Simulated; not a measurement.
# I2Ba2H2, a composed functional: a self-consistent calculation at fixed positions

Program: an electronic-structure code (development build), plane waves with its own PAW datasets. The cell is strained, with displaced atoms. It was generated, and needn't be a real material.

## Input

Lengths are in Å, energies in eV and positions fractional. Keys for the starting density, mixing and convergence are left out.

```yaml
crystal:
  lattice:
    - [4.69318, 0.009472, -0.044138]
    - [0.009472, 4.750186, 0.0147]
    - [-0.072553, 0.024163, 7.821115]
  atoms:
    - { symbol: I, position: [0.238481, 0.202582, 0.677488] }
    - { symbol: I, position: [0.69557, 0.773283, 0.326225] }
    - { symbol: Ba, position: [0.236823, 0.250325, 0.182209] }
    - { symbol: Ba, position: [0.845023, 0.776545, 0.834457] }
    - { symbol: H, position: [0.806172, 0.245086, 0.99716] }
    - { symbol: H, position: [0.227106, 0.74199, 0.029652] }
kpoints:
  mp_grid: { grid: [4, 4, 3], shift: [0.0, 0.5, 0.5] }
magnetization:
  spin_polarized: false
scf:
  occupations: { method: fermi_dirac, width: 0.1066 }
  lower_state_search: "off"
hamiltonian:
  pseudopotentials: { kind: paw }
  xc: { exchange: pbe, correlation: lda }
basis:
  ecutwfc: 420
```

## Result

- Free energy: -27214.6743 eV per cell, -4535.7790 eV per atom (its zero depends on the PAW datasets)
- Energy extrapolated to zero smearing: -27214.6743 eV per cell
- Valence electrons: 56
- k-points at the start of the run: 24
- Spin: not polarised

Electrons near each atom are the smooth valence density's integral over a sphere (radii in Å: I 1.40, Ba 1.40, H 0.66). The spheres may overlap, only waves up to 11 Å⁻¹ are summed, and the values aren't ionic charges.

| Atom | Electrons |
|---|---|
| I 1 | 15.24 |
| I 2 | 15.22 |
| Ba 3 | 7.37 |
| Ba 4 | 7.41 |
| H 5 | 0.68 |
| H 6 | 0.69 |

Long-wave Fourier components of the smooth valence density, as its integral over the cell times exp(-iG·r), in electrons:

| h k l | d, Å | Re | Im |
|---|---|---|---|
| 0 0 1 | 7.820 | -4.45 | -0.42 |
| 0 1 0 | 4.750 | 6.99 | 0.39 |
| 1 0 0 | 4.692 | 0.87 | -1.80 |
| 0 1 1 | 4.071 | 10.8 | 2.47 |
| 1 0 -1 | 4.057 | -9.35 | -6.70 |
| 0 1 -1 | 4.049 | -14.9 | -2.49 |
| 1 0 1 | 3.991 | 16.8 | 6.74 |
| 0 0 2 | 3.910 | -18.6 | 0.62 |
| 1 1 0 | 3.345 | -26.5 | -3.80 |
| 1 -1 0 | 3.332 | 26.6 | 1.61 |
| 1 1 -1 | 3.086 | 8.61 | 2.39 |
| 1 -1 -1 | 3.085 | -15.2 | -2.29 |
| 1 1 1 | 3.066 | 7.07 | 4.81 |
| 1 -1 1 | 3.046 | 0.68 | -0.91 |

This state isn't known to be the ground state.
